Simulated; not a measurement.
# BiIr2Sb, a composed functional: a self-consistent calculation at fixed positions

Program: an electronic-structure code (development build), plane waves with its own PAW datasets. The cell is a known structure type with other elements put in, then strained and with its atoms displaced. It was generated, and needn't be a real material.

## Input

Lengths are in Å, energies in eV and positions fractional. Keys for the starting density, mixing and convergence are left out.

```yaml
crystal:
  lattice:
    - [-0.063196, 3.558018, 3.525766]
    - [3.436287, -0.009809, 3.472378]
    - [3.438753, 3.507096, -0.012275]
  atoms:
    - { symbol: Bi, position: [0.014493, 0.010151, 0.99213] }
    - { symbol: Ir, position: [0.255086, 0.252907, 0.245247], spin: 1.0 }
    - { symbol: Ir, position: [0.745623, 0.749381, 0.745545], spin: -1.0 }
    - { symbol: Sb, position: [0.49027, 0.523723, 0.478374] }
kpoints:
  mp_grid: { grid: [5, 5, 5], shift: [0, 0, 0] }
magnetization:
  spin_polarized: true
scf:
  occupations: { method: fermi_dirac }
hamiltonian:
  pseudopotentials: { kind: paw }
  xc:
    exchange: pbe
    correlation: pbe
    exx: { coeff: 0.398, omega: 0.306 }
basis:
  ecutwfc: 420
```

## Result

- Free energy: -42767.5303 eV per cell, -10691.8826 eV per atom (its zero depends on the PAW datasets)
- Energy extrapolated to zero smearing: -42767.4905 eV per cell
- Valence electrons: 64
- k-points at the start of the run: 63
- Spin: collinear
- Total spin moment of the cell: about -1.9 μB

Electrons near each atom are the smooth valence density's integral over a sphere (radii in Å: Bi 1.40, Ir 1.40, Sb 1.40). The spheres may overlap, only waves up to 11 Å⁻¹ are summed, and the values aren't ionic charges. The spin moments are the program's own, from other spheres that don't overlap.

| Atom | Electrons | Spin moment, μB |
|---|---|---|
| Bi 1 | 12.75 | -0.01 |
| Ir 2 | 15.72 | -0.94 |
| Ir 3 | 15.71 | -0.95 |
| Sb 4 | 12.92 | -0.04 |

Long-wave Fourier components of the smooth valence density, as its integral over the cell times exp(-iG·r), in electrons:

| h k l | d, Å | Re | Im |
|---|---|---|---|
| 1 0 0 | 4.110 | -1.40 | -1.59 |
| 0 0 1 | 4.032 | -0.53 | -0.95 |
| 0 1 0 | 4.027 | -0.82 | 0.95 |
| 1 1 1 | 4.012 | 0.31 | -1.55 |
| 1 0 1 | 3.537 | -4.03 | 0.96 |
| 1 1 0 | 3.505 | -3.94 | -2.08 |
| 0 1 1 | 3.468 | -3.78 | -0.76 |
| 2 1 1 | 2.504 | 29.7 | -0.12 |
| 1 -1 0 | 2.498 | 29.7 | 1.44 |
| 1 0 -1 | 2.489 | 29.6 | -1.91 |
| 0 1 -1 | 2.475 | 29.2 | -3.31 |
| 1 1 2 | 2.455 | 29.0 | 1.75 |
| 1 2 1 | 2.442 | 28.9 | -1.53 |
| 2 0 1 | 2.148 | -0.43 | -2.27 |

This state isn't known to be the ground state.
